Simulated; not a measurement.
# Ni2Si2Yb, PBE: a self-consistent calculation at fixed positions

Program: an electronic-structure code (development build), plane waves with its own PAW datasets. The cell matches entry 1537821 of the Crystallography Open Database, at 0.993 times its volume per atom.

## Input

Lengths are in Å, energies in eV and positions fractional. Keys for the starting density, mixing and convergence are left out.

```yaml
crystal:
  lattice:
    - [0.0, 3.890584, 0.0]
    - [3.890584, 0.0, 0.0]
    - [1.945292, 1.945292, -4.745016]
  atoms:
    - { symbol: Ni, position: [0.75, 0.25, 0.5] }
    - { symbol: Ni, position: [0.25, 0.75, 0.5] }
    - { symbol: Si, position: [0.375, 0.375, 0.25] }
    - { symbol: Si, position: [0.625, 0.625, 0.75] }
    - { symbol: Yb, position: [0.0, 0.0, 0.0] }
kpoints:
  mp_grid: { grid: [5, 5, 4], shift: [0.5, 0.5, 0.0] }
magnetization:
  spin_polarized: false
scf:
  occupations: { method: fermi_dirac }
  lower_state_search: "off"
hamiltonian:
  pseudopotentials: { kind: paw }
  xc: pbe
basis:
  ecutwfc: 420
```

## Result

- Free energy: -26749.7938 eV per cell, -5349.9588 eV per atom (its zero depends on the PAW datasets)
- Energy extrapolated to zero smearing: -26749.6875 eV per cell
- Valence electrons: 68
- k-points at the start of the run: 33
- Spin: not polarised

Electrons near each atom are the smooth valence density's integral over a sphere (radii in Å: Ni 1.38, Si 1.40, Yb 1.40). The spheres may overlap, only waves up to 11 Å⁻¹ are summed, and the values aren't ionic charges.

| Atom | Electrons |
|---|---|
| Ni 1 | 18.13 |
| Ni 2 | 18.13 |
| Si 3 | 3.84 |
| Si 4 | 3.84 |
| Yb 5 | 22.14 |

Long-wave Fourier components of the smooth valence density, as its integral over the cell times exp(-iG·r), in electrons:

| h k l | d, Å | Re | Im |
|---|---|---|---|
| 0 0 1 | 4.745 | -11.7 | 0.00 |
| 0 1 0 | 3.600 | 15.7 | 0.00 |
| 0 1 1 | 3.600 | 15.7 | 0.00 |
| 1 0 0 | 3.600 | 15.7 | 0.00 |
| 1 0 1 | 3.600 | 15.7 | 0.00 |
| 1 1 1 | 2.751 | -8.92 | 0.00 |
| 1 -1 0 | 2.751 | -8.92 | 0.00 |
| 0 1 2 | 2.454 | 15.0 | 0.00 |
| 0 1 -1 | 2.454 | 15.0 | 0.00 |
| 1 0 2 | 2.454 | 15.0 | 0.00 |
| 1 0 -1 | 2.454 | 15.0 | 0.00 |
| 1 1 0 | 2.380 | 37.8 | 0.00 |
| 1 1 2 | 2.380 | 37.8 | 0.00 |
| 1 -1 1 | 2.380 | 37.8 | 0.00 |

This state isn't known to be the ground state.
